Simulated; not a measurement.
# TmCl2, r2SCAN +U with spin-orbit coupling: a self-consistent calculation at fixed positions

Program: an electronic-structure code (development build), plane waves with its own PAW datasets. The cell is a known structure type with other elements put in, at an estimated volume. It was generated, and needn't be a real material.

## Input

Lengths are in Å, energies in eV and positions fractional. Keys for the starting density, mixing and convergence are left out.

```yaml
crystal:
  lattice:
    - [0.0, 3.2240172, 3.2240172]
    - [3.2240172, 0.0, 3.2240172]
    - [3.2240172, 3.2240172, 0.0]
  atoms:
    - { symbol: Tm, position: [0.0, 0.0, 0.0] }
    - { symbol: Cl, position: [0.25, 0.25, 0.25] }
    - { symbol: Cl, position: [0.75, 0.75, 0.75] }
kpoints:
  mp_grid: { grid: [5, 5, 5], shift: [0.0, 0.0, 0.0] }
magnetization:
  noncollinear: true
  spin_orbit: true
scf:
  occupations: { method: fermi_dirac, width: 0.0535 }
hamiltonian:
  pseudopotentials: { kind: paw_fr }
  xc: r2scan
  hubbard:
    projectors: all-electron-ortho-atomic
    sites: [{ species: Tm, l: f, u_eff: 5.89 }]
basis:
  ecutwfc: 500
```

## Result

- Free energy: -15071.4346 eV per cell, -5023.8115 eV per atom (its zero depends on the PAW datasets)
- Energy extrapolated to zero smearing: -15071.3962 eV per cell
- Valence electrons: 37
- k-points at the start of the run: 63 (the crystal's symmetry wasn't imposed)
- Spin: spinor wavefunctions, with every site's spin moment under 0.01 μB

Electrons near each atom are the smooth valence density's integral over a sphere (radii in Å: Tm 1.40, Cl 1.28). The spheres may overlap, only waves up to 11 Å⁻¹ are summed, and the values aren't ionic charges.

| Atom | Electrons |
|---|---|
| Tm 1 | 20.87 |
| Cl 2 | 6.35 |
| Cl 3 | 6.35 |

Eigenvalues of the Hubbard occupation matrices (spin and orbital together):

- Tm 1 4f: 0.46 0.46 1.00 1.00 1.00 1.00 1.00 1.00 1.00 1.00 1.00 1.00 1.00 1.00

Long-wave Fourier components of the smooth valence density, as the integral over the cell of the density times exp(-iG·r), in electrons:

| h k l | d, Å | Re | Im |
|---|---|---|---|
| 0 1 0 | 3.723 | 17.6 | 0.00 |
| 1 0 0 | 3.723 | 17.6 | 0.00 |
| 0 0 1 | 3.723 | 17.6 | 0.00 |
| 1 1 1 | 3.723 | 17.6 | 0.00 |
| 0 1 1 | 3.224 | 8.70 | 0.00 |
| 1 0 1 | 3.224 | 8.70 | 0.00 |
| 1 1 0 | 3.224 | 8.70 | 0.00 |
| 0 1 -1 | 2.280 | 17.4 | 0.00 |
| 1 0 -1 | 2.280 | 17.4 | 0.00 |
| 1 -1 0 | 2.280 | 17.4 | 0.00 |
| 1 1 2 | 2.280 | 17.4 | 0.00 |
| 1 2 1 | 2.280 | 17.4 | 0.00 |
| 2 1 1 | 2.280 | 17.4 | 0.00 |
| 0 2 1 | 1.944 | 11.4 | 0.00 |

A later search on this cell and these settings reached a lower state, so the state above isn't the ground state. An open f shell has many self-consistent states, and a run often ends in a higher one.
